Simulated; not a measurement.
# Gd2O10Si4, PBE: a self-consistent calculation at fixed positions

Program: an electronic-structure code (development build), plane waves with its own PAW datasets. The cell is a known structure type with other elements put in, at an estimated volume. It was generated, and needn't be a real material.

## Input

Lengths are in Å, energies in eV and positions fractional. Keys for the starting density, mixing and convergence are left out.

```yaml
crystal:
  lattice:
    - [4.52277, 0.0, 0.0]
    - [0.0, 7.308418, 0.0]
    - [-1.889164, 0.0, 6.453733]
  atoms:
    - { symbol: Gd, position: [0.16181, 0.25, 0.41293] }
    - { symbol: Gd, position: [0.83819, 0.75, 0.58707] }
    - { symbol: O, position: [0.0704, 0.25, 0.9922] }
    - { symbol: O, position: [0.9296, 0.75, 0.0078] }
    - { symbol: O, position: [0.5992, 0.25, 0.2151] }
    - { symbol: O, position: [0.4008, 0.75, 0.7849] }
    - { symbol: O, position: [0.8394, 0.0811, 0.642] }
    - { symbol: O, position: [0.1606, 0.5811, 0.358] }
    - { symbol: O, position: [0.1606, 0.9189, 0.358] }
    - { symbol: O, position: [0.8394, 0.4189, 0.642] }
    - { symbol: O, position: [0.4918, 0.25, 0.812] }
    - { symbol: O, position: [0.5082, 0.75, 0.188] }
    - { symbol: Si, position: [0.82, 0.25, 0.7765] }
    - { symbol: Si, position: [0.18, 0.75, 0.2235] }
    - { symbol: Si, position: [0.399, 0.25, 0.0065] }
    - { symbol: Si, position: [0.601, 0.75, 0.9935] }
kpoints:
  mp_grid: { grid: [4, 3, 3], shift: [0.5, 0.5, 0.5] }
magnetization:
  spin_polarized: false
scf:
  occupations: { method: fermi_dirac }
  lower_state_search: "off"
hamiltonian:
  pseudopotentials: { kind: paw }
  xc: pbe
total_charge: -1
basis:
  ecutwfc: 420
```

## Result

- Free energy: -26869.2375 eV per cell, -1679.3273 eV per atom (its zero depends on the PAW datasets)
- Energy extrapolated to zero smearing: -26868.2950 eV per cell
- Valence electrons: 113
- k-points at the start of the run: 12
- Spin: not polarised

Electrons near each atom are the smooth valence density's integral over a sphere (radii in Å: Gd 1.40, O 0.95, Si 1.40). The spheres may overlap, only waves up to 11 Å⁻¹ are summed, and the values aren't ionic charges.

| Atom | Electrons |
|---|---|
| Gd 1 | 15.82 |
| Gd 2 | 15.82 |
| O 3 | 6.16 |
| O 4 | 6.16 |
| O 5 | 5.94 |
| O 6 | 5.94 |
| O 7 | 5.88 |
| O 8 | 5.88 |
| O 9 | 5.88 |
| O 10 | 5.88 |
| O 11 | 6.15 |
| O 12 | 6.15 |
| Si 13 | 8.75 |
| Si 14 | 8.75 |
| Si 15 | 8.84 |
| Si 16 | 8.84 |

Long-wave Fourier components of the smooth valence density, as its integral over the cell times exp(-iG·r), in electrons:

| h k l | d, Å | Re | Im |
|---|---|---|---|
| 0 0 1 | 6.454 | -16.2 | 0.00 |
| 0 1 1 | 4.838 | -2.32 | 0.00 |
| 0 1 -1 | 4.838 | 2.32 | 0.00 |
| 1 0 0 | 4.341 | 14.3 | 0.00 |
| 1 0 -1 | 4.188 | 4.08 | 0.00 |
| 1 1 0 | 3.732 | -10.5 | 0.00 |
| 1 -1 0 | 3.732 | 10.5 | 0.00 |
| 0 2 0 | 3.654 | -49.5 | 0.00 |
| 1 1 -1 | 3.633 | 9.81 | 0.00 |
| 1 -1 -1 | 3.633 | -9.81 | 0.00 |
| 0 0 2 | 3.227 | 0.37 | 0.00 |
| 1 0 1 | 3.208 | -33.6 | 0.00 |
| 0 2 1 | 3.180 | -4.68 | 0.00 |
| 0 2 -1 | 3.180 | -4.68 | 0.00 |

This state isn't known to be the ground state.
